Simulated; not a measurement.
# Cs2AuC2, PBE: a self-consistent calculation at fixed positions

Program: an electronic-structure code (development build), plane waves with its own PAW datasets. The cell is a known structure type with other elements put in, then strained and with its atoms displaced. It was generated, and needn't be a real material.

## Input

Lengths are in Å, energies in eV and positions fractional. Keys for the starting density, mixing and convergence are left out.

```yaml
crystal:
  lattice:
    - [2.677512, 4.822069, -0.082851]
    - [-2.74534, 4.86123, -0.085195]
    - [0.002208, -0.091397, 5.233242]
  atoms:
    - { symbol: Cs, position: [0.393415, 0.304481, 0.284731] }
    - { symbol: Cs, position: [0.674533, 0.658667, 0.737851] }
    - { symbol: Au, position: [0.015693, 0.964592, 0.002482] }
    - { symbol: C, position: [0.98486, 0.015723, 0.406841] }
    - { symbol: C, position: [0.989999, 0.991872, 0.633078] }
kpoints:
  mp_grid: { grid: [4, 4, 4], shift: [0.0, 0.0, 0.0] }
magnetization:
  spin_polarized: false
scf:
  occupations: { method: gaussian, width: 0.0859 }
  lower_state_search: "off"
hamiltonian:
  pseudopotentials: { kind: paw }
  xc: pbe
basis:
  ecutwfc: 420
```

## Result

- Free energy: -24990.9824 eV per cell, -4998.1965 eV per atom (its zero depends on the PAW datasets)
- Energy extrapolated to zero smearing: -24990.9758 eV per cell
- Valence electrons: 45
- k-points at the start of the run: 36
- Spin: not polarised

Electrons near each atom are the smooth valence density's integral over a sphere (radii in Å: Cs 1.40, Au 1.40, C 1.06). The spheres may overlap, only waves up to 11 Å⁻¹ are summed, and the values aren't ionic charges.

| Atom | Electrons |
|---|---|
| Cs 1 | 6.73 |
| Cs 2 | 6.72 |
| Au 3 | 18.13 |
| C 4 | 4.43 |
| C 5 | 4.55 |

Long-wave Fourier components of the smooth valence density, as its integral over the cell times exp(-iG·r), in electrons:

| h k l | d, Å | Re | Im |
|---|---|---|---|
| 0 0 1 | 5.231 | 9.19 | 0.50 |
| 1 1 0 | 4.839 | 17.6 | 2.76 |
| 0 1 0 | 4.760 | 16.9 | 2.71 |
| 1 0 0 | 4.702 | 15.2 | 0.46 |
| 1 1 -1 | 3.615 | 2.43 | 1.34 |
| 0 1 -1 | 3.551 | 16.6 | 4.19 |
| 1 0 -1 | 3.526 | 15.8 | -2.93 |
| 1 1 1 | 3.492 | 16.2 | 0.49 |
| 0 1 1 | 3.490 | 2.04 | 3.09 |
| 1 0 1 | 3.469 | 3.92 | 0.12 |
| 1 2 0 | 2.790 | 19.4 | 3.90 |
| 2 1 0 | 2.755 | 19.4 | -0.57 |
| 1 -1 0 | 2.711 | 18.3 | -4.33 |
| 0 0 2 | 2.615 | 6.82 | 0.13 |

This state isn't known to be the ground state.
